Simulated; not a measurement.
# Sb3Cl6, r2SCAN: a self-consistent calculation at fixed positions

Program: an electronic-structure code (development build), plane waves with its own PAW datasets. The system is an isolated atom, molecule or cluster in a periodic box.

## Input

Lengths are in Å, energies in eV and positions fractional. Keys for the starting density, mixing and convergence are left out.

```yaml
crystal:
  lattice:
    - [10.690495, 0.0, 0.0]
    - [0.0, 13.717884, 0.0]
    - [0.0, 0.0, 11.861201]
  atoms:
    - { symbol: Sb, position: [0.503820985, 0.52733938, 0.456704222] }
    - { symbol: Cl, position: [0.557174991, 0.390042014, 0.59446312] }
    - { symbol: Cl, position: [0.455143227, 0.652612903, 0.319360972] }
    - { symbol: Cl, position: [0.654307473, 0.481580367, 0.31157253] }
    - { symbol: Cl, position: [0.362733781, 0.605098652, 0.606735581] }
    - { symbol: Cl, position: [0.345692527, 0.399915059, 0.401736623] }
    - { symbol: Sb, position: [0.506455168, 0.730598081, 0.68842747] }
    - { symbol: Cl, position: [0.647542834, 0.64733562, 0.546648404] }
    - { symbol: Sb, position: [0.396940043, 0.269401919, 0.532449478] }
kpoints:
  mp_grid: { grid: [1, 1, 1], shift: [0.0, 0.0, 0.0] }
magnetization:
  spin_polarized: false
scf:
  occupations: { method: fermi_dirac, width: 0.0127 }
  lower_state_search: "off"
hamiltonian:
  pseudopotentials: { kind: paw }
  xc: r2scan
basis:
  ecutwfc: 500
```

## Result

- Free energy: -26000.5100 eV per cell, -2888.9456 eV per atom (its zero depends on the PAW datasets)
- Energy extrapolated to zero smearing: -26000.4969 eV per cell
- Valence electrons: 87
- k-points at the start of the run: 1
- Spin: not polarised

Electrons near each atom are the smooth valence density's integral over a sphere (radii in Å: Sb 1.40, Cl 1.28). The spheres may overlap, only waves up to 11 Å⁻¹ are summed, and the values aren't ionic charges.

| Atom | Electrons |
|---|---|
| Sb 1 | 13.11 |
| Cl 2 | 6.25 |
| Cl 3 | 6.23 |
| Cl 4 | 6.21 |
| Cl 5 | 6.24 |
| Cl 6 | 6.27 |
| Sb 7 | 12.84 |
| Cl 8 | 6.25 |
| Sb 9 | 12.90 |

Long-wave Fourier components of the smooth valence density, as its integral over the cell times exp(-iG·r), in electrons:

| h k l | d, Å | Re | Im |
|---|---|---|---|
| 0 1 0 | 13.718 | -48.8 | 8.60 |
| 0 0 1 | 11.861 | -61.1 | 5.52 |
| 1 0 0 | 10.691 | -67.9 | -6.69 |
| 0 1 1 | 8.972 | 26.7 | 9.46 |
| 0 1 -1 | 8.972 | 44.3 | -4.74 |
| 1 1 0 | 8.432 | 27.6 | -9.86 |
| 1 -1 0 | 8.432 | 46.2 | 9.05 |
| 1 0 1 | 7.941 | 49.2 | 0.67 |
| 1 0 -1 | 7.941 | 45.4 | 14.4 |
| 1 1 1 | 6.873 | -13.2 | -7.67 |
| 1 1 -1 | 6.873 | -22.2 | 3.13 |
| 1 -1 1 | 6.873 | -46.2 | -3.73 |
| 1 -1 -1 | 6.873 | -28.2 | 3.70 |
| 0 2 0 | 6.859 | -6.33 | -8.78 |

This state isn't known to be the ground state.
